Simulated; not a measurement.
# B2N3Ce3Ir2, PBE: a self-consistent calculation at fixed positions

Program: an electronic-structure code (development build), plane waves with its own PAW datasets. The cell is a known structure type with other elements put in, then strained and with its atoms displaced. It was generated, and needn't be a real material.

## Input

Lengths are in Å, energies in eV and positions fractional. Keys for the starting density, mixing and convergence are left out.

```yaml
crystal:
  lattice:
    - [-0.001533, 3.624963, 0.001121]
    - [3.625162, -0.001533, 0.004118]
    - [1.800154, 1.80854, -10.256707]
  atoms:
    - { symbol: B, position: [0.234251, 0.182915, 0.602648] }
    - { symbol: B, position: [0.768696, 0.792319, 0.406689] }
    - { symbol: "N", position: [0.108503, 0.094161, 0.787732] }
    - { symbol: "N", position: [0.915311, 0.897094, 0.224735] }
    - { symbol: Ce, position: [0.340092, 0.391153, 0.246745] }
    - { symbol: Ce, position: [0.672389, 0.580675, 0.728109] }
    - { symbol: "N", position: [0.500745, 0.470603, 0.009671] }
    - { symbol: Ce, position: [0.998985, 0.045468, 0.998769] }
    - { symbol: Ir, position: [0.264405, 0.778301, 0.507305] }
    - { symbol: Ir, position: [0.7413, 0.253315, 0.503063] }
kpoints:
  mp_grid: { grid: [5, 5, 2], shift: [0.0, 0.0, 0.0] }
magnetization:
  spin_polarized: false
scf:
  occupations: { method: fermi_dirac }
  lower_state_search: "off"
hamiltonian:
  pseudopotentials: { kind: paw }
  xc: pbe
basis:
  ecutwfc: 420
```

## Result

- Free energy: -45069.2580 eV per cell, -4506.9258 eV per atom (its zero depends on the PAW datasets)
- Energy extrapolated to zero smearing: -45069.0713 eV per cell
- Valence electrons: 91
- k-points at the start of the run: 26
- Spin: not polarised

Electrons near each atom are the smooth valence density's integral over a sphere (radii in Å: B 1.15, N 1.02, Ce 1.40, Ir 1.40). The spheres may overlap, only waves up to 11 Å⁻¹ are summed, and the values aren't ionic charges.

| Atom | Electrons |
|---|---|
| B 1 | 3.74 |
| B 2 | 3.57 |
| N 3 | 4.85 |
| N 4 | 4.84 |
| Ce 5 | 9.45 |
| Ce 6 | 9.52 |
| N 7 | 4.77 |
| Ce 8 | 9.58 |
| Ir 9 | 17.08 |
| Ir 10 | 17.04 |

Long-wave Fourier components of the smooth valence density, as its integral over the cell times exp(-iG·r), in electrons:

| h k l | d, Å | Re | Im |
|---|---|---|---|
| 0 0 1 | 10.259 | -20.5 | 0.80 |
| 0 0 2 | 5.130 | 17.7 | -4.36 |
| 0 1 0 | 3.571 | 1.31 | -3.22 |
| 1 0 0 | 3.570 | 1.09 | -0.17 |
| 1 0 1 | 3.569 | 1.35 | -0.85 |
| 0 1 1 | 3.568 | 0.32 | -2.90 |
| 0 0 3 | 3.420 | -14.2 | 2.56 |
| 0 1 -1 | 3.206 | 0.84 | -2.68 |
| 1 0 -1 | 3.204 | 6.99 | -1.21 |
| 1 0 2 | 3.202 | -1.08 | 2.26 |
| 0 1 2 | 3.200 | 6.16 | 0.41 |
| 0 1 -2 | 2.720 | 3.42 | -2.88 |
| 1 0 -2 | 2.718 | -1.26 | -0.95 |
| 1 0 3 | 2.716 | 4.85 | 2.52 |

This state isn't known to be the ground state.
